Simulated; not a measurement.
# PtK2Cl6, r2SCAN: a self-consistent calculation at fixed positions

Program: an electronic-structure code (development build), plane waves with its own PAW datasets. The cell is a known structure type with other elements put in, then strained and with its atoms displaced. It was generated, and needn't be a real material.

## Input

Lengths are in Å, energies in eV and positions fractional. Keys for the starting density, mixing and convergence are left out.

```yaml
crystal:
  lattice:
    - [-0.061555, 5.05888, 5.26839]
    - [4.770264, -0.007951, 5.214785]
    - [4.724414, 4.959425, 0.0379]
  atoms:
    - { symbol: Pt, position: [0.984733, 0.018667, 0.994088] }
    - { symbol: K, position: [0.24686, 0.256879, 0.249671] }
    - { symbol: K, position: [0.745528, 0.762054, 0.74276] }
    - { symbol: Cl, position: [0.759898, 0.232954, 0.242981] }
    - { symbol: Cl, position: [0.25103, 0.763749, 0.225859] }
    - { symbol: Cl, position: [0.23675, 0.761546, 0.760913] }
    - { symbol: Cl, position: [0.729058, 0.245252, 0.762751] }
    - { symbol: Cl, position: [0.233053, 0.255424, 0.761273] }
    - { symbol: Cl, position: [0.748442, 0.779714, 0.239456] }
kpoints:
  mp_grid: { grid: [3, 3, 3], shift: [0.0, 0.0, 0.0] }
magnetization:
  spin_polarized: false
scf:
  occupations: { method: tetrahedron }
  lower_state_search: "off"
hamiltonian:
  pseudopotentials: { kind: paw }
  xc: r2scan
basis:
  ecutwfc: 500
```

## Result

- Free energy: -22135.2116 eV per cell, -2459.4680 eV per atom (its zero depends on the PAW datasets)
- Valence electrons: 78
- k-points at the start of the run: 14
- Spin: not polarised

Electrons near each atom are the smooth valence density's integral over a sphere (radii in Å: Pt 1.40, K 1.40, Cl 1.28). The spheres may overlap, only waves up to 11 Å⁻¹ are summed, and the values aren't ionic charges.

| Atom | Electrons |
|---|---|
| Pt 1 | 16.90 |
| K 2 | 7.78 |
| K 3 | 7.78 |
| Cl 4 | 6.32 |
| Cl 5 | 6.14 |
| Cl 6 | 6.23 |
| Cl 7 | 6.16 |
| Cl 8 | 6.13 |
| Cl 9 | 6.15 |

Long-wave Fourier components of the smooth valence density, as the integral over the cell of the density times exp(-iG·r), in electrons:

| h k l | d, Å | Re | Im |
|---|---|---|---|
| 1 0 0 | 5.850 | 15.9 | 1.41 |
| 0 1 0 | 5.772 | 18.1 | -1.87 |
| 1 1 1 | 5.750 | 16.8 | 0.21 |
| 0 0 1 | 5.697 | 17.7 | 0.61 |
| 1 1 0 | 5.222 | 11.9 | 1.46 |
| 1 0 1 | 5.012 | 11.6 | 0.80 |
| 0 1 1 | 4.777 | 11.3 | -1.84 |
| 2 1 1 | 3.648 | 15.2 | 0.56 |
| 0 1 -1 | 3.584 | 15.2 | -1.15 |
| 1 0 -1 | 3.530 | 14.9 | 0.23 |
| 1 2 1 | 3.520 | 15.1 | -0.60 |
| 1 -1 0 | 3.496 | 14.5 | 4.20 |
| 1 1 2 | 3.421 | 14.8 | -0.59 |
| 2 1 0 | 3.135 | 8.74 | 0.72 |

This state isn't known to be the ground state.
